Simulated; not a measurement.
# C2SeH4, Hartree-Fock: a self-consistent calculation at fixed positions

Program: an electronic-structure code (development build), plane waves with its own PAW datasets. The system is an isolated atom, molecule or cluster in a periodic box.

## Input

Lengths are in Å, energies in eV and positions fractional. Keys for the starting density, mixing and convergence are left out.

```yaml
crystal:
  lattice:
    - [11.385775, 0.0, 0.0]
    - [0.0, 9.886155, 0.0]
    - [0.0, 0.0, 12.30215]
  atoms:
    - { symbol: C, position: [0.562463804, 0.581282351, 0.587569003], spin: 1.0 }
    - { symbol: Se, position: [0.573891008, 0.47002036, 0.459042761] }
    - { symbol: C, position: [0.409392321, 0.473786244, 0.418939513], spin: 1.0 }
    - { symbol: H, position: [0.644989364, 0.590823014, 0.626155526] }
    - { symbol: H, position: [0.499698056, 0.527136017, 0.649461729] }
    - { symbol: H, position: [0.355010636, 0.445547305, 0.484379445] }
    - { symbol: H, position: [0.394453119, 0.409176986, 0.350538271] }
kpoints:
  mp_grid: { grid: [1, 1, 1], shift: [0, 0, 0] }
magnetization:
  spin_polarized: true
scf:
  occupations: { method: fermi_dirac, width: 0.0191 }
hamiltonian:
  pseudopotentials: { kind: paw }
  xc: hf
basis:
  ecutwfc: 420
```

## Result

- Free energy: -5980.0460 eV per cell, -854.2923 eV per atom (its zero depends on the PAW datasets)
- Energy extrapolated to zero smearing: -5980.0460 eV per cell
- Valence electrons: 28
- k-points at the start of the run: 1
- Spin: collinear
- Total spin moment of the cell: about 0.0 μB

Electrons near each atom are the smooth valence density's integral over a sphere (radii in Å: C 1.06, Se 1.40, H 0.66). The spheres may overlap, only waves up to 11 Å⁻¹ are summed, and the values aren't ionic charges. The spin moments are the program's own, from other spheres that don't overlap.

| Atom | Electrons | Spin moment, μB |
|---|---|---|
| C 1 | 3.99 | -0.18 |
| Se 2 | 15.27 | 0.00 |
| C 3 | 4.10 | 0.17 |
| H 4 | 0.93 | 0.01 |
| H 5 | 0.79 | 0.00 |
| H 6 | 0.93 | 0.00 |
| H 7 | 0.91 | -0.01 |

Long-wave Fourier components of the smooth valence density, as its integral over the cell times exp(-iG·r), in electrons:

| h k l | d, Å | Re | Im |
|---|---|---|---|
| 0 0 1 | 12.302 | -24.5 | -3.30 |
| 1 0 0 | 11.386 | -23.6 | 5.79 |
| 0 1 0 | 9.886 | -25.5 | -1.71 |
| 1 0 1 | 8.356 | 19.7 | -2.80 |
| 1 0 -1 | 8.356 | 21.7 | -8.13 |
| 0 1 1 | 7.706 | 19.7 | 5.15 |
| 0 1 -1 | 7.706 | 25.2 | -1.50 |
| 1 1 0 | 7.465 | 20.9 | -3.88 |
| 1 -1 0 | 7.465 | 22.2 | -6.68 |
| 1 1 1 | 6.382 | -15.7 | 0.32 |
| 1 1 -1 | 6.382 | -21.7 | 6.70 |
| 1 -1 1 | 6.382 | -20.8 | 4.30 |
| 1 -1 -1 | 6.382 | -17.7 | 8.71 |
| 0 0 2 | 6.151 | 16.3 | 6.31 |

This state isn't known to be the ground state.
